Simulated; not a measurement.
# Mg2Sn2C6, r2SCAN: a self-consistent calculation at fixed positions

Program: an electronic-structure code (development build), plane waves with its own PAW datasets. The cell is a slab in vacuum. It was generated, and needn't be a real material.

## Input

Lengths are in Å, energies in eV and positions fractional. Keys for the starting density, mixing and convergence are left out.

```yaml
crystal:
  lattice:
    - [5.080943, 0.0, 0.0]
    - [2.448617, -4.415542, 0.0]
    - [0.0, 0.0, 20.80513258]
  atoms:
    - { symbol: Mg, position: [0.275557, 0.262914, 0.44376232] }
    - { symbol: Mg, position: [0.616445, 0.594618, 0.40855303] }
    - { symbol: Sn, position: [0.954722, 0.924909, 0.53108818] }
    - { symbol: Sn, position: [0.610423, 0.589984, 0.54647041] }
    - { symbol: C, position: [0.652893, 0.226237, 0.59135477] }
    - { symbol: C, position: [0.262594, 0.894378, 0.59016523] }
    - { symbol: C, position: [0.904742, 0.624363, 0.59144697] }
    - { symbol: C, position: [0.89204, 0.303481, 0.48822383] }
    - { symbol: C, position: [0.285488, 0.618327, 0.48720135] }
    - { symbol: C, position: [0.638216, 0.885149, 0.48642149] }
kpoints:
  mp_grid: { grid: [4, 4, 1], shift: [0.5, 0.5, 0.0] }
magnetization:
  spin_polarized: false
scf:
  occupations: { method: gaussian, width: 0.0466 }
  lower_state_search: "off"
hamiltonian:
  pseudopotentials: { kind: paw }
  xc: r2scan
efield:
  axis: 3
  dipole_correction: true
  amplitude: 0.286
basis:
  ecutwfc: 500
```

## Result

- Free energy: -17404.2791 eV per cell, -1740.4279 eV per atom (its zero depends on the PAW datasets)
- Energy extrapolated to zero smearing: -17404.2772 eV per cell
- Valence electrons: 72
- k-points at the start of the run: 8
- Spin: not polarised

Electrons near each atom are the smooth valence density's integral over a sphere (radii in Å: Mg 1.40, Sn 1.40, C 1.06). The spheres may overlap, only waves up to 11 Å⁻¹ are summed, and the values aren't ionic charges.

| Atom | Electrons |
|---|---|
| Mg 1 | 9.44 |
| Mg 2 | 9.10 |
| Sn 3 | 13.93 |
| Sn 4 | 14.15 |
| C 5 | 3.53 |
| C 6 | 3.64 |
| C 7 | 3.61 |
| C 8 | 3.97 |
| C 9 | 3.97 |
| C 10 | 3.89 |

Long-wave Fourier components of the smooth valence density, as its integral over the cell times exp(-iG·r), in electrons:

| h k l | d, Å | Re | Im |
|---|---|---|---|
| 0 0 1 | 20.805 | -66.1 | 3.36 |
| 0 0 2 | 10.403 | 50.5 | -5.98 |
| 0 0 3 | 6.935 | -30.4 | 7.34 |
| 0 0 4 | 5.201 | 11.5 | -7.49 |
| 1 0 0 | 4.443 | -5.08 | 9.45 |
| 0 1 0 | 4.415 | -7.21 | 9.02 |
| 1 1 0 | 4.364 | 6.21 | -9.23 |
| 1 0 1 | 4.345 | 1.17 | -4.77 |
| 1 0 -1 | 4.345 | 6.76 | -12.1 |
| 0 1 1 | 4.319 | 2.77 | -4.67 |
| 0 1 -1 | 4.319 | 9.18 | -11.7 |
| 1 1 1 | 4.271 | -8.10 | 12.2 |
| 1 1 -1 | 4.271 | -3.66 | 3.40 |
| 0 0 5 | 4.161 | 2.32 | 7.04 |

This state isn't known to be the ground state.
